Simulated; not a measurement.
# YAg2Se4Ba, a composed functional: a self-consistent calculation at fixed positions

Program: an electronic-structure code (development build), plane waves with its own PAW datasets. The cell is a known structure type with other elements put in, then strained and with its atoms displaced. It was generated, and needn't be a real material.

## Input

Lengths are in Å, energies in eV and positions fractional. Keys for the starting density, mixing and convergence are left out.

```yaml
crystal:
  lattice:
    - [-3.659127, 3.651506, 4.291161]
    - [3.647169, -3.642544, 4.273344]
    - [3.65862, 3.642037, -4.283528]
  atoms:
    - { symbol: "Y", position: [0.483837, 0.493029, 0.010308] }
    - { symbol: Ag, position: [0.726458, 0.262682, 0.533232] }
    - { symbol: Ag, position: [0.262867, 0.784018, 0.565547] }
    - { symbol: Se, position: [0.516064, 0.523004, 0.386419] }
    - { symbol: Se, position: [0.446207, 0.839835, 0.991879] }
    - { symbol: Se, position: [0.183201, 0.139177, 0.612916] }
    - { symbol: Se, position: [0.81455, 0.435455, 0.952254] }
    - { symbol: Ba, position: [0.990872, 0.987917, 0.972231] }
kpoints:
  mp_grid: { grid: [3, 3, 4], shift: [0.5, 0.5, 0.5] }
magnetization:
  spin_polarized: false
scf:
  occupations: { method: gaussian, width: 0.0103 }
  lower_state_search: "off"
hamiltonian:
  pseudopotentials: { kind: paw }
  xc: { exchange: r2scan, correlation: pbe }
basis:
  ecutwfc: 500
```

## Result

- Free energy: -46947.1900 eV per cell, -5868.3987 eV per atom (its zero depends on the PAW datasets)
- Energy extrapolated to zero smearing: -46947.1897 eV per cell
- Valence electrons: 123
- k-points at the start of the run: 18
- Spin: not polarised

Electrons near each atom are the smooth valence density's integral over a sphere (radii in Å: Y 1.40, Ag 1.40, Se 1.40, Ba 1.40). The spheres may overlap, only waves up to 11 Å⁻¹ are summed, and the values aren't ionic charges.

| Atom | Electrons |
|---|---|
| Y 1 | 9.53 |
| Ag 2 | 18.03 |
| Ag 3 | 18.04 |
| Se 4 | 15.26 |
| Se 5 | 15.29 |
| Se 6 | 15.31 |
| Se 7 | 15.32 |
| Ba 8 | 7.29 |

Long-wave Fourier components of the smooth valence density, as its integral over the cell times exp(-iG·r), in electrons:

| h k l | d, Å | Re | Im |
|---|---|---|---|
| 1 0 -1 | 5.566 | -8.67 | 0.49 |
| 1 0 0 | 5.559 | -21.6 | -3.82 |
| 0 1 0 | 5.551 | -9.86 | -2.64 |
| 0 1 -1 | 5.547 | -11.2 | 0.30 |
| 1 -1 0 | 5.162 | -11.0 | -9.68 |
| 0 0 1 | 5.161 | -10.1 | 15.3 |
| 1 1 -1 | 4.282 | -35.7 | -6.40 |
| 1 -1 -1 | 3.653 | -5.08 | 18.4 |
| 1 -1 1 | 3.647 | 7.14 | -4.80 |
| 2 0 -1 | 3.301 | 31.9 | 49.2 |
| 1 1 -2 | 3.296 | 31.0 | -24.9 |
| 1 1 0 | 3.295 | 39.6 | -37.8 |
| 0 2 -1 | 3.290 | 30.1 | 37.4 |
| 2 -1 -1 | 3.055 | 7.30 | -18.1 |

This state isn't known to be the ground state.
